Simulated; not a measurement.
# TiOs, PBE: a self-consistent calculation at fixed positions

Program: an electronic-structure code (development build), plane waves with its own PAW datasets. The cell is strained, with displaced atoms. It was generated, and needn't be a real material.

## Input

Lengths are in Å, energies in eV and positions fractional. Keys for the starting density, mixing and convergence are left out.

```yaml
crystal:
  lattice:
    - [3.007911, -0.00925, 0.028282]
    - [-0.00925, 3.0311, -0.044346]
    - [0.028282, -0.044346, 3.007207]
  atoms:
    - { symbol: Ti, position: [0.507653, 0.481176, 0.526432] }
    - { symbol: Os, position: [0.991503, 0.041335, 0.981104] }
kpoints:
  mp_grid: { grid: [6, 6, 6], shift: [0.5, 0.0, 0.0] }
magnetization:
  spin_polarized: false
scf:
  occupations: { method: fermi_dirac }
  lower_state_search: "off"
hamiltonian:
  pseudopotentials: { kind: paw }
  xc: pbe
basis:
  ecutwfc: 420
```

## Result

- Free energy: -13885.2006 eV per cell, -6942.6003 eV per atom (its zero depends on the PAW datasets)
- Energy extrapolated to zero smearing: -13885.1938 eV per cell
- Valence electrons: 28
- k-points at the start of the run: 108
- Spin: not polarised

Electrons near each atom are the smooth valence density's integral over a sphere (radii in Å: Ti 1.40, Os 1.40). The spheres may overlap, only waves up to 11 Å⁻¹ are summed, and the values aren't ionic charges.

| Atom | Electrons |
|---|---|
| Ti 1 | 11.68 |
| Os 2 | 15.21 |

Long-wave Fourier components of the smooth valence density, as its integral over the cell times exp(-iG·r), in electrons:

| h k l | d, Å | Re | Im |
|---|---|---|---|
| 0 1 0 | 3.030 | 1.54 | -3.28 |
| 1 0 0 | 3.007 | 1.77 | 0.85 |
| 0 0 1 | 3.006 | 1.82 | 2.33 |
| 0 1 -1 | 2.166 | 10.5 | -0.69 |
| 1 0 1 | 2.146 | 10.8 | -0.12 |
| 1 -1 0 | 2.141 | 10.6 | 0.90 |
| 1 1 0 | 2.128 | 10.7 | -0.80 |
| 1 0 -1 | 2.107 | 10.6 | 0.24 |
| 0 1 1 | 2.103 | 10.6 | -1.03 |
| 1 -1 1 | 1.772 | -0.24 | 2.95 |
| 1 1 -1 | 1.743 | -0.23 | -2.11 |
| 1 1 1 | 1.731 | -0.16 | 0.04 |
| 1 -1 -1 | 1.716 | -0.25 | 0.70 |
| 0 2 0 | 1.515 | 5.20 | -0.57 |

This state isn't known to be the ground state.
